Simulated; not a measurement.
# Rb4Se6Ge2, a composed functional: a self-consistent calculation at fixed positions

Program: an electronic-structure code (development build), plane waves with its own PAW datasets. The cell is a slab in vacuum. It was generated, and needn't be a real material.

## Input

Lengths are in Å, energies in eV and positions fractional. Keys for the starting density, mixing and convergence are left out.

```yaml
crystal:
  lattice:
    - [8.060124, 0.0, 0.0]
    - [-2.844882, 8.235536, 0.0]
    - [0.0, 0.0, 21.65058371]
  atoms:
    - { symbol: Rb, position: [0.112867, 0.976065, 0.58461947] }
    - { symbol: Rb, position: [0.519527, 0.210426, 0.41988256] }
    - { symbol: Se, position: [0.796162, 0.634027, 0.39559617] }
    - { symbol: Se, position: [0.847389, 0.558656, 0.60740089] }
    - { symbol: Ge, position: [0.004588, 0.876316, 0.39259912] }
    - { symbol: Ge, position: [0.615018, 0.392723, 0.60656985] }
    - { symbol: Se, position: [0.891812, 0.077375, 0.45638555] }
    - { symbol: Se, position: [0.737021, 0.151587, 0.57792223] }
    - { symbol: Rb, position: [0.555419, 0.733738, 0.53756196] }
    - { symbol: Rb, position: [0.991199, 0.446239, 0.4868575] }
    - { symbol: Se, position: [0.275538, 0.807764, 0.45501107] }
    - { symbol: Se, position: [0.366729, 0.379365, 0.56423844] }
kpoints:
  mp_grid: { grid: [3, 3, 1], shift: [0.0, 0.5, 0.0] }
magnetization:
  spin_polarized: false
scf:
  occupations: { method: fermi_dirac, width: 0.0129 }
  lower_state_search: "off"
hamiltonian:
  pseudopotentials: { kind: paw }
  xc: { exchange: r2scan, correlation: pbe }
efield:
  axis: 3
  dipole_correction: true
  amplitude: -0.032
basis:
  ecutwfc: 500
```

## Result

- Free energy: -54586.8322 eV per cell, -4548.9027 eV per atom (its zero depends on the PAW datasets)
- Energy extrapolated to zero smearing: -54586.8322 eV per cell
- Valence electrons: 160
- k-points at the start of the run: 5
- Spin: not polarised

Electrons near each atom are the smooth valence density's integral over a sphere (radii in Å: Rb 1.40, Se 1.40, Ge 1.40). The spheres may overlap, only waves up to 11 Å⁻¹ are summed, and the values aren't ionic charges.

| Atom | Electrons |
|---|---|
| Rb 1 | 7.45 |
| Rb 2 | 7.46 |
| Se 3 | 15.09 |
| Se 4 | 15.47 |
| Ge 5 | 12.70 |
| Ge 6 | 13.56 |
| Se 7 | 14.89 |
| Se 8 | 14.88 |
| Rb 9 | 7.50 |
| Rb 10 | 7.53 |
| Se 11 | 14.91 |
| Se 12 | 15.18 |

Long-wave Fourier components of the smooth valence density, as its integral over the cell times exp(-iG·r), in electrons:

| h k l | d, Å | Re | Im |
|---|---|---|---|
| 0 0 1 | 21.651 | -139 | 6.66 |
| 0 0 2 | 10.825 | 83.4 | -10.4 |
| 0 1 0 | 8.236 | -7.10 | 1.09 |
| 0 1 1 | 7.697 | 23.8 | -16.4 |
| 0 1 -1 | 7.697 | -16.4 | 16.8 |
| 1 0 0 | 7.618 | 12.9 | 32.5 |
| 0 0 3 | 7.217 | -17.0 | 9.40 |
| 1 0 1 | 7.186 | -16.5 | -38.6 |
| 1 0 -1 | 7.186 | -3.89 | -10.6 |
| 1 -1 0 | 6.810 | 6.54 | -32.7 |
| 0 1 2 | 6.554 | -28.2 | 23.9 |
| 0 1 -2 | 6.554 | 36.8 | -29.8 |
| 1 -1 1 | 6.496 | -3.33 | 18.3 |
| 1 -1 -1 | 6.496 | -3.88 | 25.9 |

This state isn't known to be the ground state.
